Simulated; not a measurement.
# AgGd, PBE: a self-consistent calculation at fixed positions

Program: an electronic-structure code (development build), plane waves with its own PAW datasets. The cell matches entry 1509357 of the Crystallography Open Database, at 1.012 times its volume per atom.

## Input

Lengths are in Å, energies in eV and positions fractional. Keys for the starting density, mixing and convergence are left out.

```yaml
crystal:
  lattice:
    - [3.687003, 0.0, 0.0]
    - [0.0, 3.687003, 0.0]
    - [0.0, 0.0, 3.687003]
  atoms:
    - { symbol: Ag, position: [0.0, 0.0, 0.0] }
    - { symbol: Gd, position: [0.5, 0.5, 0.5] }
kpoints:
  mp_grid: { grid: [5, 5, 5], shift: [0.5, 0.5, 0.5] }
magnetization:
  spin_polarized: false
scf:
  occupations: { method: fermi_dirac }
  lower_state_search: "off"
hamiltonian:
  pseudopotentials: { kind: paw }
  xc: pbe
basis:
  ecutwfc: 420
```

## Result

- Free energy: -16916.4670 eV per cell, -8458.2335 eV per atom (its zero depends on the PAW datasets)
- Energy extrapolated to zero smearing: -16916.0315 eV per cell
- Valence electrons: 37
- k-points at the start of the run: 10
- Spin: not polarised

Electrons near each atom are the smooth valence density's integral over a sphere (radii in Å: Ag 1.40, Gd 1.40). The spheres may overlap, only waves up to 11 Å⁻¹ are summed, and the values aren't ionic charges.

| Atom | Electrons |
|---|---|
| Ag 1 | 18.09 |
| Gd 2 | 15.82 |

Long-wave Fourier components of the smooth valence density, as its integral over the cell times exp(-iG·r), in electrons:

| h k l | d, Å | Re | Im |
|---|---|---|---|
| 0 0 1 | 3.687 | 2.14 | 0.00 |
| 0 1 0 | 3.687 | 2.14 | 0.00 |
| 1 0 0 | 3.687 | 2.14 | 0.00 |
| 0 1 1 | 2.607 | 20.5 | 0.00 |
| 0 1 -1 | 2.607 | 20.5 | 0.00 |
| 1 0 1 | 2.607 | 20.5 | 0.00 |
| 1 0 -1 | 2.607 | 20.5 | 0.00 |
| 1 1 0 | 2.607 | 20.5 | 0.00 |
| 1 -1 0 | 2.607 | 20.5 | 0.00 |
| 1 1 1 | 2.129 | 1.61 | 0.00 |
| 1 1 -1 | 2.129 | 1.61 | 0.00 |
| 1 -1 1 | 2.129 | 1.61 | 0.00 |
| 1 -1 -1 | 2.129 | 1.61 | 0.00 |
| 0 0 2 | 1.843 | 13.2 | 0.00 |

This state isn't known to be the ground state.
